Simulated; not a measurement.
# Ce2Sb2Au2, a composed functional: a self-consistent calculation at fixed positions

Program: an electronic-structure code (development build), plane waves with its own PAW datasets. The cell is a known structure type with other elements put in, at an estimated volume. It was generated, and needn't be a real material.

## Input

Lengths are in Å, energies in eV and positions fractional. Keys for the starting density, mixing and convergence are left out.

```yaml
crystal:
  lattice:
    - [2.417321, 4.186921, 0.0]
    - [-2.417321, 4.186921, 0.0]
    - [0.0, 0.0, 7.891707]
  atoms:
    - { symbol: Ce, position: [0.0, 0.0, 0.02326] }
    - { symbol: Ce, position: [0.0, 0.0, 0.52326] }
    - { symbol: Sb, position: [0.6667, 0.6666, 0.8014] }
    - { symbol: Sb, position: [0.3334, 0.3333, 0.3014] }
    - { symbol: Au, position: [0.6667, 0.6666, 0.22] }
    - { symbol: Au, position: [0.3334, 0.3333, 0.72] }
kpoints:
  mp_grid: { grid: [4, 4, 3], shift: [0.0, 0.0, 0.5] }
magnetization:
  spin_polarized: false
scf:
  occupations: { method: gaussian, width: 0.0631 }
  lower_state_search: standard
hamiltonian:
  pseudopotentials: { kind: paw }
  xc: { exchange: r2scan, correlation: pbesol }
basis:
  ecutwfc: 500
```

## Result

- Free energy: -52575.9586 eV per cell, -8762.6598 eV per atom (its zero depends on the PAW datasets)
- Energy extrapolated to zero smearing: -52575.9550 eV per cell
- Valence electrons: 92
- k-points at the start of the run: 17
- Spin: not polarised

Electrons near each atom are the smooth valence density's integral over a sphere (radii in Å: Ce 1.40, Sb 1.40, Au 1.40). The spheres may overlap, only waves up to 11 Å⁻¹ are summed, and the values aren't ionic charges.

| Atom | Electrons |
|---|---|
| Ce 1 | 9.25 |
| Ce 2 | 9.25 |
| Sb 3 | 13.20 |
| Sb 4 | 13.20 |
| Au 5 | 17.90 |
| Au 6 | 17.90 |

Long-wave Fourier components of the smooth valence density, as the integral over the cell of the density times exp(-iG·r), in electrons:

| h k l | d, Å | Re | Im |
|---|---|---|---|
| 0 1 0 | 4.187 | -12.0 | -0.01 |
| 1 0 0 | 4.187 | -12.0 | 0.01 |
| 1 1 0 | 4.187 | -11.9 | 0.00 |
| 0 0 2 | 3.946 | -31.2 | -1.37 |
| 0 1 1 | 3.699 | 6.29 | 10.2 |
| 0 1 -1 | 3.699 | -6.30 | 10.2 |
| 1 0 1 | 3.699 | 6.30 | 10.2 |
| 1 0 -1 | 3.699 | -6.29 | 10.2 |
| 1 1 1 | 3.699 | -6.30 | -10.2 |
| 1 1 -1 | 3.699 | 6.30 | -10.2 |
| 0 1 2 | 2.872 | 25.3 | -3.38 |
| 0 1 -2 | 2.872 | 25.3 | 3.39 |
| 1 0 2 | 2.872 | 25.3 | -3.39 |
| 1 0 -2 | 2.872 | 25.3 | 3.38 |

This state isn't known to be the ground state. Spin polarisation was switched off, and a magnetic state may lie much lower.
